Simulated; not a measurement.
# EuIn3, r2SCAN: a self-consistent calculation at fixed positions

Program: an electronic-structure code (development build), plane waves with its own PAW datasets. The cell is a known structure type with other elements put in, at an estimated volume. It was generated, and needn't be a real material.

## Input

Lengths are in Å, energies in eV and positions fractional. Keys for the starting density, mixing and convergence are left out.

```yaml
crystal:
  lattice:
    - [4.659613, 0.0, 0.0]
    - [0.0, 4.659613, 0.0]
    - [0.0, 0.0, 4.659613]
  atoms:
    - { symbol: Eu, position: [0.0, 0.0, 0.0] }
    - { symbol: In, position: [0.0, 0.5, 0.5] }
    - { symbol: In, position: [0.5, 0.0, 0.5] }
    - { symbol: In, position: [0.5, 0.5, 0.0] }
kpoints:
  mp_grid: { grid: [4, 4, 4], shift: [0.0, 0.0, 0.0] }
magnetization:
  spin_polarized: false
scf:
  occupations: { method: fermi_dirac, width: 0.1173 }
  lower_state_search: standard
hamiltonian:
  pseudopotentials: { kind: paw }
  xc: r2scan
basis:
  ecutwfc: 500
```

## Result

- Free energy: -25610.5047 eV per cell, -6402.6262 eV per atom (its zero depends on the PAW datasets)
- Energy extrapolated to zero smearing: -25610.4086 eV per cell
- Valence electrons: 56
- k-points at the start of the run: 36 (the crystal's symmetry wasn't imposed)
- Spin: not polarised

Electrons near each atom are the smooth valence density's integral over a sphere (radii in Å: Eu 1.40, In 1.40). The spheres may overlap, only waves up to 11 Å⁻¹ are summed, and the values aren't ionic charges.

| Atom | Electrons |
|---|---|
| Eu 1 | 14.76 |
| In 2 | 11.46 |
| In 3 | 11.46 |
| In 4 | 11.46 |

Long-wave Fourier components of the smooth valence density, as its integral over the cell times exp(-iG·r), in electrons:

| h k l | d, Å | Re | Im |
|---|---|---|---|
| 0 0 1 | 4.660 | 2.86 | 0.00 |
| 0 1 0 | 4.660 | 2.86 | 0.00 |
| 1 0 0 | 4.660 | 2.86 | 0.00 |
| 0 1 1 | 3.295 | 2.12 | 0.00 |
| 0 1 -1 | 3.295 | 2.12 | 0.00 |
| 1 0 1 | 3.295 | 2.12 | 0.00 |
| 1 0 -1 | 3.295 | 2.12 | 0.00 |
| 1 1 0 | 3.295 | 2.12 | 0.00 |
| 1 -1 0 | 3.295 | 2.12 | 0.00 |
| 1 1 1 | 2.690 | 29.0 | 0.00 |
| 1 1 -1 | 2.690 | 29.0 | 0.00 |
| 1 -1 1 | 2.690 | 29.0 | 0.00 |
| 1 -1 -1 | 2.690 | 29.0 | 0.00 |
| 0 0 2 | 2.330 | 24.7 | 0.00 |

This state isn't known to be the ground state.
